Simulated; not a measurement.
# Cl6FeNb, r2SCAN +U with spin-orbit coupling: a self-consistent calculation at fixed positions

Program: an electronic-structure code (development build), plane waves with its own PAW datasets. The cell is a known structure type with other elements put in, then strained and with its atoms displaced. It was generated, and needn't be a real material.

## Input

Lengths are in Å, energies in eV and positions fractional. Keys for the starting density, mixing and convergence are left out.

```yaml
crystal:
  lattice:
    - [3.287272, 5.782151, -0.015759]
    - [-3.39341, 5.84343, -0.011106]
    - [0.031313, -3.888752, 5.827821]
  atoms:
    - { symbol: Cl, position: [0.334559, 0.177657, 0.259794] }
    - { symbol: Cl, position: [0.753415, 0.362696, 0.286444] }
    - { symbol: Cl, position: [0.182861, 0.719963, 0.259249] }
    - { symbol: Cl, position: [0.641614, 0.842088, 0.746111] }
    - { symbol: Cl, position: [0.253816, 0.63864, 0.730494] }
    - { symbol: Cl, position: [0.838774, 0.276679, 0.726992] }
    - { symbol: Fe, position: [0.011005, 0.988147, 0.997896], spin: 4, spin_axis: [0.00447, -0.55504, 0.83181] }
    - { symbol: Nb, position: [0.507741, 0.508284, 0.533479], spin: -1, spin_axis: [0.00447, -0.55504, 0.83181] }
kpoints:
  mp_grid: { grid: [4, 3, 3], shift: [0.5, 0.5, 0.0] }
magnetization:
  noncollinear: true
  spin_orbit: true
scf:
  occupations: { method: fermi_dirac }
hamiltonian:
  pseudopotentials: { kind: paw_fr }
  xc: r2scan
  hubbard:
    projectors: all-electron-ortho-atomic
    sites:
      - { species: Fe, l: d, u_eff: 5.01 }
      - { species: Nb, l: d, u_eff: 3.07 }
basis:
  ecutwfc: 500
```

## Result

- Free energy: -15547.6644 eV per cell, -1943.4580 eV per atom (its zero depends on the PAW datasets)
- Energy extrapolated to zero smearing: -15547.6643 eV per cell
- Valence electrons: 71
- k-points at the start of the run: 36
- Spin: spinor wavefunctions
- Total spin moment of the cell: about (0.0, -1.7, 2.5) μB

Electrons near each atom are the smooth valence density's integral over a sphere (radii in Å: Cl 1.28, Fe 1.40, Nb 1.40). The spheres may overlap, only waves up to 11 Å⁻¹ are summed, and the values aren't ionic charges. The spin moments are the program's own, under a smooth weight round each atom that overlaps its neighbours', so an atom can show some of a neighbour's spin and they needn't add up to the total.

| Atom | Electrons | Spin moment (x, y, z), μB |
|---|---|---|
| Cl 1 | 6.27 | 0.00, -0.01, 0.01 |
| Cl 2 | 6.26 | 0.00, 0.01, -0.01 |
| Cl 3 | 6.27 | 0.00, -0.01, 0.02 |
| Cl 4 | 6.30 | 0.00, 0.01, -0.01 |
| Cl 5 | 6.35 | 0.00, 0.02, -0.02 |
| Cl 6 | 6.35 | 0.00, -0.01, 0.01 |
| Fe 7 | 14.61 | 0.02, -1.98, 2.96 |
| Nb 8 | 11.39 | 0.00, 0.34, -0.52 |

Eigenvalues of the Hubbard occupation matrices (spin and orbital together):

- Fe 7 3d: 0.02 0.02 0.04 0.09 0.99 1.00 1.00 1.00 1.00 1.00
- Nb 8 4d: 0.16 0.20 0.22 0.23 0.25 0.34 0.34 0.38 0.40 0.96

Long-wave Fourier components of the smooth valence density, as its integral over the cell times exp(-iG·r), in electrons:

| h k l | d, Å | Re | Im |
|---|---|---|---|
| 0 0 1 | 5.819 | 0.18 | 2.18 |
| 0 1 0 | 5.535 | -0.08 | 1.22 |
| 1 1 -1 | 5.522 | 1.16 | -0.18 |
| 1 0 0 | 5.452 | 2.54 | -1.32 |
| 0 1 -1 | 4.855 | 30.9 | 2.74 |
| 1 1 0 | 4.827 | 28.7 | -1.76 |
| 1 0 -1 | 4.807 | 29.8 | -0.02 |
| 1 1 -2 | 3.498 | 14.3 | 2.73 |
| 0 1 1 | 3.494 | 14.8 | 0.42 |
| 1 0 1 | 3.470 | 13.1 | -3.54 |
| 1 2 -1 | 3.379 | 9.98 | 1.88 |
| 1 -1 0 | 3.340 | 8.69 | -0.57 |
| 2 1 -1 | 3.325 | 8.18 | -1.56 |
| 0 1 -2 | 2.998 | 6.08 | -1.84 |

This state isn't known to be the ground state.
